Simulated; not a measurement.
# LaO6B2GeSi, PBE: a self-consistent calculation at fixed positions

Program: an electronic-structure code (development build), plane waves with its own PAW datasets. The cell is a crystal's, with a point defect. It was generated, and needn't be a real material.

## Input

Lengths are in Å, energies in eV and positions fractional. Keys for the starting density, mixing and convergence are left out.

```yaml
crystal:
  lattice:
    - [2.628096, 4.484717, 0.010496]
    - [-2.619586, 4.479804, 0.02985]
    - [-2.644316, 1.517977, 5.754066]
  atoms:
    - { symbol: La, position: [0.008027, 0.97925, 0.995593] }
    - { symbol: O, position: [0.457598, 0.205551, 0.740537] }
    - { symbol: O, position: [0.310579, 0.733184, 0.740114] }
    - { symbol: O, position: [0.961375, 0.579865, 0.738712] }
    - { symbol: O, position: [0.539693, 0.787348, 0.272276] }
    - { symbol: O, position: [0.640896, 0.298918, 0.253448] }
    - { symbol: O, position: [0.048245, 0.416821, 0.258659] }
    - { symbol: B, position: [0.297739, 0.46457, 0.787264] }
    - { symbol: B, position: [0.752146, 0.524394, 0.208857] }
    - { symbol: Ge, position: [0.496898, 0.998907, 0.496329] }
    - { symbol: Si, position: [0.541481, 0.502386, 0.520552] }
kpoints:
  mp_grid: { grid: [4, 5, 3], shift: [0.5, 0.0, 0.5] }
magnetization:
  spin_polarized: false
scf:
  occupations: { method: fermi_dirac }
  lower_state_search: "off"
hamiltonian:
  pseudopotentials: { kind: paw }
  xc: pbe
basis:
  ecutwfc: 420
```

## Result

- Free energy: -14897.5652 eV per cell, -1354.3241 eV per atom (its zero depends on the PAW datasets)
- Energy extrapolated to zero smearing: -14897.5140 eV per cell
- Valence electrons: 71
- k-points at the start of the run: 30
- Spin: not polarised

Electrons near each atom are the smooth valence density's integral over a sphere (radii in Å: La 1.40, O 0.95, B 1.15, Ge 1.40, Si 1.40). The spheres may overlap, only waves up to 11 Å⁻¹ are summed, and the values aren't ionic charges.

| Atom | Electrons |
|---|---|
| La 1 | 8.11 |
| O 2 | 5.94 |
| O 3 | 5.88 |
| O 4 | 5.69 |
| O 5 | 5.94 |
| O 6 | 5.75 |
| O 7 | 5.86 |
| B 8 | 5.24 |
| B 9 | 4.79 |
| Ge 10 | 12.95 |
| Si 11 | 4.66 |

Long-wave Fourier components of the smooth valence density, as its integral over the cell times exp(-iG·r), in electrons:

| h k l | d, Å | Re | Im |
|---|---|---|---|
| 0 0 1 | 5.737 | -8.35 | 0.46 |
| 0 1 1 | 4.388 | -8.04 | 0.89 |
| 1 0 0 | 4.381 | -12.5 | -1.04 |
| 1 1 0 | 4.328 | -8.56 | 0.21 |
| 1 0 -1 | 4.013 | 7.41 | -1.56 |
| 1 1 1 | 3.990 | 4.48 | 2.60 |
| 0 1 0 | 3.987 | 2.89 | 0.90 |
| 0 1 2 | 3.136 | 22.4 | 2.17 |
| 1 0 1 | 3.118 | 25.2 | 0.88 |
| 1 1 -1 | 3.090 | 22.8 | 0.53 |
| 0 0 2 | 2.869 | -14.0 | 0.45 |
| 1 0 -2 | 2.744 | -2.38 | 1.64 |
| 1 1 2 | 2.742 | -0.28 | -1.62 |
| 0 1 -1 | 2.725 | -1.35 | -0.90 |

This state isn't known to be the ground state.
